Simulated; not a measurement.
# WBr6Rb2, HSE06: a self-consistent calculation at fixed positions

Program: an electronic-structure code (development build), plane waves with its own PAW datasets. The cell is a known structure type with other elements put in, at an estimated volume. It was generated, and needn't be a real material.

## Input

Lengths are in Å, energies in eV and positions fractional. Keys for the starting density, mixing and convergence are left out.

```yaml
crystal:
  lattice:
    - [0.0, 5.339986, 5.339986]
    - [5.339986, 0.0, 5.339986]
    - [5.339986, 5.339986, 0.0]
  atoms:
    - { symbol: W, position: [0.0, 0.0, 0.0] }
    - { symbol: Br, position: [0.76322, 0.23678, 0.23678] }
    - { symbol: Br, position: [0.23678, 0.76322, 0.23678] }
    - { symbol: Br, position: [0.23678, 0.76322, 0.76322] }
    - { symbol: Br, position: [0.76322, 0.23678, 0.76322] }
    - { symbol: Br, position: [0.23678, 0.23678, 0.76322] }
    - { symbol: Br, position: [0.76322, 0.76322, 0.23678] }
    - { symbol: Rb, position: [0.25, 0.25, 0.25] }
    - { symbol: Rb, position: [0.75, 0.75, 0.75] }
kpoints:
  mp_grid: { grid: [2, 2, 2], shift: [0, 0, 0] }
magnetization:
  spin_polarized: false
scf:
  occupations: { method: fermi_dirac, width: 0.1303 }
hamiltonian:
  pseudopotentials: { kind: paw }
  xc: hse06
basis:
  ecutwfc: 420
```

## Result

The hybrid ran on the mesh above. Its free energy and density were then corrected to a 3×3×3 mesh, by adding the change that a PBE run showed between the two meshes.

- Free energy: -33644.9387 eV per cell, -3738.3265 eV per atom (its zero depends on the PAW datasets)
- Valence electrons: 74
- k-points at the start of the run: 3
- Spin: not polarised

Electrons near each atom are the smooth valence density's integral over a sphere (radii in Å: W 1.40, Br 1.40, Rb 1.40). The spheres may overlap, only waves up to 11 Å⁻¹ are summed, and the values aren't ionic charges.

| Atom | Electrons |
|---|---|
| W 1 | 12.23 |
| Br 2 | 6.14 |
| Br 3 | 6.14 |
| Br 4 | 6.14 |
| Br 5 | 6.14 |
| Br 6 | 6.14 |
| Br 7 | 6.14 |
| Rb 8 | 7.43 |
| Rb 9 | 7.43 |

Long-wave Fourier components of the smooth valence density, as its integral over the cell times exp(-iG·r), in electrons:

| h k l | d, Å | Re | Im |
|---|---|---|---|
| 0 0 1 | 6.166 | 14.5 | 0.00 |
| 0 1 0 | 6.166 | 14.5 | 0.00 |
| 1 0 0 | 6.166 | 14.5 | 0.00 |
| 1 1 1 | 6.166 | 14.5 | 0.00 |
| 0 1 1 | 5.340 | 8.45 | 0.00 |
| 1 0 1 | 5.340 | 8.45 | 0.00 |
| 1 1 0 | 5.340 | 8.45 | 0.00 |
| 1 1 2 | 3.776 | 11.6 | 0.00 |
| 1 -1 0 | 3.776 | 11.6 | 0.00 |
| 0 1 -1 | 3.776 | 11.6 | 0.00 |
| 1 0 -1 | 3.776 | 11.6 | 0.00 |
| 1 2 1 | 3.776 | 11.6 | 0.00 |
| 2 1 1 | 3.776 | 11.6 | 0.00 |
| 0 2 1 | 3.220 | 7.20 | 0.00 |

This state isn't known to be the ground state.
